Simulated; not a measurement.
# Sb, r2SCAN: a self-consistent calculation at fixed positions

Program: an electronic-structure code (development build), plane waves with its own PAW datasets. The system is an isolated atom, molecule or cluster in a periodic box.

## Input

Lengths are in Å, energies in eV and positions fractional. Keys for the starting density, mixing and convergence are left out.

```yaml
crystal:
  lattice:
    - [9.033593, 0.0, 0.0]
    - [0.0, 11.368084, 0.0]
    - [0.0, 0.0, 8.48682]
  atoms:
    - { symbol: Sb, position: [0.261188, 0.323836, 0.40634] }
kpoints:
  mp_grid: { grid: [1, 1, 1], shift: [0.0, 0.0, 0.0] }
magnetization:
  spin_polarized: false
scf:
  occupations: { method: fermi_dirac, width: 0.0986 }
  lower_state_search: "off"
hamiltonian:
  pseudopotentials: { kind: paw }
  xc: r2scan
basis:
  ecutwfc: 500
```

## Result

- Free energy: -6494.9881 eV per cell, -6494.9881 eV per atom (its zero depends on the PAW datasets)
- Energy extrapolated to zero smearing: -6494.7831 eV per cell
- Valence electrons: 15
- k-points at the start of the run: 1
- Spin: not polarised

Electrons near each atom are the smooth valence density's integral over a sphere (radii in Å: Sb 1.40). The spheres may overlap, only waves up to 11 Å⁻¹ are summed, and the values aren't ionic charges.

| Atom | Electrons |
|---|---|
| Sb 1 | 12.78 |

Long-wave Fourier components of the smooth valence density, as its integral over the cell times exp(-iG·r), in electrons:

| h k l | d, Å | Re | Im |
|---|---|---|---|
| 0 1 0 | 11.368 | -6.39 | -12.8 |
| 1 0 0 | 9.034 | -0.98 | -13.9 |
| 0 0 1 | 8.487 | -11.5 | -7.65 |
| 1 1 0 | 7.072 | -11.4 | 6.77 |
| 1 -1 0 | 7.072 | 12.3 | 5.10 |
| 0 1 1 | 6.801 | -1.64 | 13.1 |
| 0 1 -1 | 6.801 | 11.4 | 6.53 |
| 1 0 1 | 6.185 | -6.37 | 11.2 |
| 1 0 -1 | 6.185 | 7.86 | 10.2 |
| 0 2 0 | 5.684 | -7.50 | 10.0 |
| 1 1 1 | 5.433 | 12.3 | 0.67 |
| 1 1 -1 | 5.433 | 5.34 | -11.1 |
| 1 -1 1 | 5.433 | -6.84 | -10.3 |
| 1 -1 -1 | 5.433 | -12.1 | 2.39 |

This state isn't known to be the ground state.
